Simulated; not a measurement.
# O6Pb2SeMgBr4TmCs2, PBE: a self-consistent calculation at fixed positions

Program: an electronic-structure code (development build), plane waves with its own PAW datasets. The cell is a stack of two films. It was generated, and needn't be a real material.

## Input

Lengths are in Å, energies in eV and positions fractional. Keys for the starting density, mixing and convergence are left out.

```yaml
crystal:
  lattice:
    - [5.492747, 0.076135, 0.01427]
    - [0.076135, 5.553601, 0.0025]
    - [0.033027, 0.005787, 12.606218]
  atoms:
    - { symbol: O, position: [0.378303, 0.096718, 0.069456] }
    - { symbol: O, position: [0.125394, 0.832367, 0.227683] }
    - { symbol: O, position: [0.852671, 0.572176, 0.073973] }
    - { symbol: O, position: [0.625545, 0.334301, 0.215094] }
    - { symbol: O, position: [0.382415, 0.572575, 0.074158] }
    - { symbol: O, position: [0.855557, 0.093302, 0.068458] }
    - { symbol: Pb, position: [0.61392, 0.832356, 0.223311] }
    - { symbol: Pb, position: [0.123425, 0.331897, 0.222083] }
    - { symbol: Se, position: [0.616501, 0.33836, 0.072708] }
    - { symbol: Mg, position: [0.122695, 0.835187, 0.070129] }
    - { symbol: Br, position: [0.577724, 0.003939, 0.43309] }
    - { symbol: Br, position: [0.580354, 0.998235, 0.872828] }
    - { symbol: Tm, position: [0.569706, 0.001042, 0.651227] }
    - { symbol: Cs, position: [0.078534, 0.498911, 0.855268] }
    - { symbol: Cs, position: [0.07483, 0.499309, 0.451953] }
    - { symbol: Br, position: [0.575595, 0.501008, 0.651528] }
    - { symbol: Br, position: [0.078066, 0.998484, 0.651287] }
kpoints:
  mp_grid: { grid: [4, 3, 2], shift: [0.5, 0.5, 0.0] }
magnetization:
  spin_polarized: false
scf:
  occupations: { method: fermi_dirac }
  lower_state_search: "off"
hamiltonian:
  pseudopotentials: { kind: paw }
  xc: pbe
basis:
  ecutwfc: 420
```

## Result

- Free energy: -70002.1349 eV per cell, -4117.7726 eV per atom (its zero depends on the PAW datasets)
- Energy extrapolated to zero smearing: -70001.8773 eV per cell
- Valence electrons: 159
- k-points at the start of the run: 12
- Spin: not polarised

Electrons near each atom are the smooth valence density's integral over a sphere (radii in Å: O 0.95, Pb 1.40, Se 1.40, Mg 1.40, Br 1.40, Tm 1.40, Cs 1.40). The spheres may overlap, only waves up to 11 Å⁻¹ are summed, and the values aren't ionic charges.

| Atom | Electrons |
|---|---|
| O 1 | 5.63 |
| O 2 | 5.52 |
| O 3 | 5.65 |
| O 4 | 5.66 |
| O 5 | 5.70 |
| O 6 | 5.64 |
| Pb 7 | 11.80 |
| Pb 8 | 11.79 |
| Se 9 | 16.51 |
| Mg 10 | 9.63 |
| Br 11 | 6.16 |
| Br 12 | 6.10 |
| Tm 13 | 20.93 |
| Cs 14 | 6.68 |
| Cs 15 | 6.70 |
| Br 16 | 6.17 |
| Br 17 | 6.19 |

Long-wave Fourier components of the smooth valence density, as its integral over the cell times exp(-iG·r), in electrons:

| h k l | d, Å | Re | Im |
|---|---|---|---|
| 0 0 1 | 12.606 | 25.8 | -24.1 |
| 0 0 2 | 6.303 | -7.16 | -57.8 |
| 0 1 0 | 5.552 | 15.0 | -5.65 |
| 1 0 0 | 5.491 | -22.5 | 11.7 |
| 0 1 1 | 5.082 | -15.9 | 11.3 |
| 0 1 -1 | 5.080 | -11.6 | -21.6 |
| 1 0 1 | 5.044 | -0.23 | -11.1 |
| 1 0 -1 | 5.025 | 9.33 | 10.2 |
| 0 0 3 | 4.202 | 8.09 | -9.78 |
| 0 1 2 | 4.168 | -12.1 | -17.2 |
| 0 1 -2 | 4.165 | -2.95 | 9.82 |
| 1 0 2 | 4.151 | 13.2 | 20.5 |
| 1 0 -2 | 4.130 | -7.73 | -19.3 |
| 1 1 0 | 3.959 | -12.9 | 14.5 |

This state isn't known to be the ground state.
